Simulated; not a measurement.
# FeO3H3, a composed functional: a self-consistent calculation at fixed positions

Program: an electronic-structure code (development build), plane waves with its own PAW datasets. The system is an isolated atom, molecule or cluster in a periodic box.

## Input

Lengths are in Å, energies in eV and positions fractional. Keys for the starting density, mixing and convergence are left out.

```yaml
crystal:
  lattice:
    - [11.241103, 0.0, 0.0]
    - [0.0, 11.070986, 0.0]
    - [0.0, 0.0, 9.886469]
  atoms:
    - { symbol: Fe, position: [0.525545885, 0.550626473, 0.606676299], spin: 4 }
    - { symbol: O, position: [0.65407466, 0.648759134, 0.501105224] }
    - { symbol: H, position: [0.64923921, 0.632925286, 0.393323701] }
    - { symbol: O, position: [0.546320416, 0.372250364, 0.559269983] }
    - { symbol: H, position: [0.556968246, 0.351240866, 0.472785884] }
    - { symbol: O, position: [0.370860922, 0.599772769, 0.53062014] }
    - { symbol: H, position: [0.34592534, 0.583520473, 0.433842788] }
kpoints:
  mp_grid: { grid: [1, 1, 1], shift: [0.0, 0.0, 0.0] }
magnetization:
  spin_polarized: true
scf:
  occupations: { method: fermi_dirac }
hamiltonian:
  pseudopotentials: { kind: paw }
  xc: { exchange: slater, correlation: lyp }
basis:
  ecutwfc: 420
```

## Result

- Free energy: -6074.7960 eV per cell, -867.8280 eV per atom (its zero depends on the PAW datasets)
- Energy extrapolated to zero smearing: -6074.7699 eV per cell
- Valence electrons: 37
- k-points at the start of the run: 1
- Spin: collinear
- Total spin moment of the cell: about 4.9 μB

Electrons near each atom are the smooth valence density's integral over a sphere (radii in Å: Fe 1.40, O 0.95, H 0.66). The spheres may overlap, only waves up to 11 Å⁻¹ are summed, and the values aren't ionic charges. The spin moments are the program's own, from other spheres that don't overlap.

| Atom | Electrons | Spin moment, μB |
|---|---|---|
| Fe 1 | 15.09 | 3.42 |
| O 2 | 5.55 | 0.15 |
| H 3 | 0.78 | 0.00 |
| O 4 | 5.75 | 0.10 |
| H 5 | 1.24 | 0.00 |
| O 6 | 5.65 | 0.14 |
| H 7 | 0.91 | 0.00 |

Long-wave Fourier components of the smooth valence density, as its integral over the cell times exp(-iG·r), in electrons:

| h k l | d, Å | Re | Im |
|---|---|---|---|
| 1 0 0 | 11.241 | -30.1 | 5.05 |
| 0 1 0 | 11.071 | -28.8 | 9.15 |
| 0 0 1 | 9.886 | -31.9 | 11.8 |
| 1 1 0 | 7.888 | 23.3 | -8.31 |
| 1 -1 0 | 7.888 | 24.9 | 2.60 |
| 1 0 1 | 7.424 | 24.5 | -15.5 |
| 1 0 -1 | 7.424 | 26.6 | 6.90 |
| 0 1 1 | 7.374 | 23.0 | -18.4 |
| 0 1 -1 | 7.374 | 26.0 | 2.32 |
| 1 1 1 | 6.166 | -17.0 | 17.3 |
| 1 1 -1 | 6.166 | -21.9 | -3.58 |
| 1 -1 1 | 6.166 | -21.3 | 6.92 |
| 1 -1 -1 | 6.166 | -20.5 | -11.5 |
| 2 0 0 | 5.621 | 15.6 | -7.55 |

This state isn't known to be the ground state.
